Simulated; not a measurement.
# Re2O12Ba4Ca2, PBE: a self-consistent calculation at fixed positions

Program: an electronic-structure code (development build), plane waves with its own PAW datasets. The cell is a slab in vacuum. It was generated, and needn't be a real material.

## Input

Lengths are in Å, energies in eV and positions fractional. Keys for the starting density, mixing and convergence are left out.

```yaml
crystal:
  lattice:
    - [8.403555, 0.0, 0.0]
    - [-0.212188, 5.821427, 0.0]
    - [0.0, 0.0, 17.195629]
  atoms:
    - { symbol: Re, position: [0.113849, 0.137298, 0.042967] }
    - { symbol: Re, position: [0.59293, 0.589382, 0.212692] }
    - { symbol: O, position: [0.337597, 0.084134, 0.038403] }
    - { symbol: O, position: [0.865482, 0.597261, 0.210328] }
    - { symbol: O, position: [0.604575, 0.85508, 0.132996] }
    - { symbol: O, position: [0.123019, 0.339619, 0.296924] }
    - { symbol: O, position: [0.864368, 0.13244, 0.03608] }
    - { symbol: O, position: [0.39815, 0.610276, 0.212884] }
    - { symbol: O, position: [0.104144, 0.855127, 0.124497] }
    - { symbol: O, position: [0.605099, 0.355607, 0.293884] }
    - { symbol: O, position: [0.112986, 0.340507, 0.114585] }
    - { symbol: O, position: [0.603998, 0.842456, 0.285555] }
    - { symbol: O, position: [0.610585, 0.353779, 0.134433] }
    - { symbol: O, position: [0.117889, 0.895289, 0.305293] }
    - { symbol: Ba, position: [0.370972, 0.580614, 0.042937] }
    - { symbol: Ba, position: [0.862807, 0.102428, 0.206676] }
    - { symbol: Ba, position: [0.850887, 0.615035, 0.035324] }
    - { symbol: Ba, position: [0.362236, 0.087261, 0.207963] }
    - { symbol: Ca, position: [0.613353, 0.131102, 0.041298] }
    - { symbol: Ca, position: [0.136017, 0.637737, 0.207061] }
kpoints:
  mp_grid: { grid: [2, 3, 1], shift: [0.0, 0.0, 0.0] }
magnetization:
  spin_polarized: false
scf:
  occupations: { method: fermi_dirac }
  lower_state_search: "off"
hamiltonian:
  pseudopotentials: { kind: paw }
  xc: pbe
basis:
  ecutwfc: 420
```

## Result

- Free energy: -55978.2872 eV per cell, -2798.9144 eV per atom (its zero depends on the PAW datasets)
- Energy extrapolated to zero smearing: -55978.0333 eV per cell
- Valence electrons: 162
- k-points at the start of the run: 4
- Spin: not polarised

Electrons near each atom are the smooth valence density's integral over a sphere (radii in Å: Re 1.40, O 0.95, Ba 1.40, Ca 1.40). The spheres may overlap, only waves up to 11 Å⁻¹ are summed, and the values aren't ionic charges.

| Atom | Electrons |
|---|---|
| Re 1 | 14.32 |
| Re 2 | 14.84 |
| O 3 | 5.68 |
| O 4 | 5.53 |
| O 5 | 5.66 |
| O 6 | 5.30 |
| O 7 | 5.64 |
| O 8 | 5.96 |
| O 9 | 5.65 |
| O 10 | 5.50 |
| O 11 | 5.81 |
| O 12 | 5.54 |
| O 13 | 5.76 |
| O 14 | 5.32 |
| Ba 15 | 7.38 |
| Ba 16 | 7.35 |
| Ba 17 | 7.34 |
| Ba 18 | 7.39 |
| Ca 19 | 8.93 |
| Ca 20 | 9.12 |

Long-wave Fourier components of the smooth valence density, as the integral over the cell of the density times exp(-iG·r), in electrons:

| h k l | d, Å | Re | Im |
|---|---|---|---|
| 0 0 1 | 17.196 | 77.1 | -108 |
| 0 0 2 | 8.598 | -20.0 | -60.3 |
| 1 0 0 | 8.398 | -3.18 | -2.37 |
| 1 0 1 | 7.546 | 2.64 | 4.46 |
| 1 0 -1 | 7.546 | 2.24 | -8.81 |
| 1 0 2 | 6.008 | 11.0 | -3.01 |
| 1 0 -2 | 6.008 | 11.1 | -6.24 |
| 0 1 0 | 5.821 | -0.41 | -4.25 |
| 0 0 3 | 5.732 | 2.50 | 0.58 |
| 0 1 1 | 5.514 | 14.3 | -3.03 |
| 0 1 -1 | 5.514 | 0.80 | -19.6 |
| 1 -1 0 | 4.868 | 12.0 | 0.07 |
| 0 1 2 | 4.820 | 19.0 | -22.0 |
| 0 1 -2 | 4.820 | 21.0 | -22.5 |

This state isn't known to be the ground state.
